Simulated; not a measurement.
# Au4BiHo, a composed functional: a self-consistent calculation at fixed positions

Program: an electronic-structure code (development build), plane waves with its own PAW datasets. The cell is a known structure type with other elements put in, at an estimated volume. It was generated, and needn't be a real material.

## Input

Lengths are in Å, energies in eV and positions fractional. Keys for the starting density, mixing and convergence are left out.

```yaml
crystal:
  lattice:
    - [0.0, 3.93251273, 3.93251273]
    - [3.93251273, 0.0, 3.93251273]
    - [3.93251273, 3.93251273, 0.0]
  atoms:
    - { symbol: Au, position: [0.37423, 0.37423, 0.37423] }
    - { symbol: Au, position: [0.87731, 0.37423, 0.37423] }
    - { symbol: Au, position: [0.37423, 0.37423, 0.87731] }
    - { symbol: Au, position: [0.37423, 0.87731, 0.37423] }
    - { symbol: Bi, position: [0.0, 0.0, 0.0] }
    - { symbol: Ho, position: [0.75, 0.75, 0.75], spin: 4.0 }
kpoints:
  mp_grid: { grid: [4, 4, 4], shift: [0, 0, 0] }
magnetization:
  spin_polarized: true
scf:
  occupations: { method: gaussian, width: 0.2117 }
hamiltonian:
  pseudopotentials: { kind: paw }
  xc:
    exchange: hjs_pbesol
    correlation: pbesol
    exx: { coeff: 0.332, omega: 0.155 }
basis:
  ecutwfc: 420
```

## Result

- Free energy: -75788.1477 eV per cell, -12631.3580 eV per atom (its zero depends on the PAW datasets)
- Energy extrapolated to zero smearing: -75788.1335 eV per cell
- Valence electrons: 112
- k-points at the start of the run: 8
- Spin: collinear
- Total spin moment of the cell: about 4.1 μB

Electrons near each atom are the smooth valence density's integral over a sphere (radii in Å: Au 1.40, Bi 1.40, Ho 1.40). The spheres may overlap, only waves up to 11 Å⁻¹ are summed, and the values aren't ionic charges. The spin moments are the program's own, from other spheres that don't overlap.

| Atom | Electrons | Spin moment, μB |
|---|---|---|
| Au 1 | 17.98 | 0.00 |
| Au 2 | 17.98 | 0.00 |
| Au 3 | 17.98 | 0.00 |
| Au 4 | 17.98 | 0.00 |
| Bi 5 | 12.86 | -0.01 |
| Ho 6 | 18.55 | 4.05 |

Long-wave Fourier components of the smooth valence density, as its integral over the cell times exp(-iG·r), in electrons:

| h k l | d, Å | Re | Im |
|---|---|---|---|
| 0 0 1 | 4.541 | -10.2 | -5.29 |
| 0 1 0 | 4.541 | -10.2 | -5.29 |
| 1 0 0 | 4.541 | -10.2 | -5.29 |
| 1 1 1 | 4.541 | -10.2 | 5.29 |
| 0 1 1 | 3.933 | -6.01 | 0.00 |
| 1 0 1 | 3.933 | -6.01 | 0.00 |
| 1 1 0 | 3.933 | -6.01 | 0.00 |
| 0 1 -1 | 2.781 | 19.8 | 0.00 |
| 1 0 -1 | 2.781 | 19.8 | 0.00 |
| 1 1 2 | 2.781 | 19.8 | 0.00 |
| 1 2 1 | 2.781 | 19.8 | 0.00 |
| 1 -1 0 | 2.781 | 19.8 | 0.00 |
| 2 1 1 | 2.781 | 19.8 | 0.00 |
| 0 1 2 | 2.371 | 18.8 | -23.8 |

This state isn't known to be the ground state. An open f shell has many self-consistent states, and a run often ends in a higher one.
